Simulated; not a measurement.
# Li2PbCd, PBE: a self-consistent calculation at fixed positions

Program: an electronic-structure code (development build), plane waves with its own PAW datasets. The cell is strained, with displaced atoms. It was generated, and needn't be a real material.

## Input

Lengths are in Å, energies in eV and positions fractional. Keys for the starting density, mixing and convergence are left out.

```yaml
crystal:
  lattice:
    - [-0.0366, 3.503942, 3.276047]
    - [3.294267, -0.028648, 3.268095]
    - [3.315667, 3.517391, -0.050048]
  atoms:
    - { symbol: Li, position: [0.216722, 0.246282, 0.273551] }
    - { symbol: Pb, position: [0.014241, 0.996912, 0.929587] }
    - { symbol: Cd, position: [0.822583, 0.636089, 0.793785] }
    - { symbol: Li, position: [0.443077, 0.480233, 0.505662] }
kpoints:
  mp_grid: { grid: [5, 5, 5], shift: [0.0, 0.5, 0.0] }
magnetization:
  spin_polarized: false
scf:
  occupations: { method: fermi_dirac }
  lower_state_search: "off"
hamiltonian:
  pseudopotentials: { kind: paw }
  xc: pbe
basis:
  ecutwfc: 420
```

## Result

- Free energy: -20570.0222 eV per cell, -5142.5056 eV per atom (its zero depends on the PAW datasets)
- Energy extrapolated to zero smearing: -20570.0118 eV per cell
- Valence electrons: 40
- k-points at the start of the run: 63
- Spin: not polarised

Electrons near each atom are the smooth valence density's integral over a sphere (radii in Å: Li 1.40, Pb 1.40, Cd 1.40). The spheres may overlap, only waves up to 11 Å⁻¹ are summed, and the values aren't ionic charges.

| Atom | Electrons |
|---|---|
| Li 1 | 2.72 |
| Pb 2 | 12.29 |
| Cd 3 | 18.96 |
| Li 4 | 2.71 |

Long-wave Fourier components of the smooth valence density, as its integral over the cell times exp(-iG·r), in electrons:

| h k l | d, Å | Re | Im |
|---|---|---|---|
| 0 0 1 | 3.933 | 10.4 | 17.1 |
| 1 0 0 | 3.913 | 14.8 | 10.3 |
| 0 1 0 | 3.897 | -2.78 | 9.57 |
| 1 1 1 | 3.855 | 6.47 | -10.9 |
| 1 0 1 | 3.525 | -2.92 | 13.5 |
| 0 1 1 | 3.323 | -5.53 | -2.01 |
| 1 1 0 | 3.296 | -5.75 | -3.77 |
| 1 -1 0 | 2.423 | 13.2 | -10.4 |
| 0 1 -1 | 2.423 | 14.6 | 7.68 |
| 1 1 2 | 2.412 | 17.8 | 1.41 |
| 2 1 1 | 2.393 | 18.0 | -1.90 |
| 1 0 -1 | 2.361 | 18.5 | -3.58 |
| 1 2 1 | 2.320 | 16.1 | 10.0 |
| 1 0 2 | 2.108 | -6.45 | -0.84 |

This state isn't known to be the ground state.
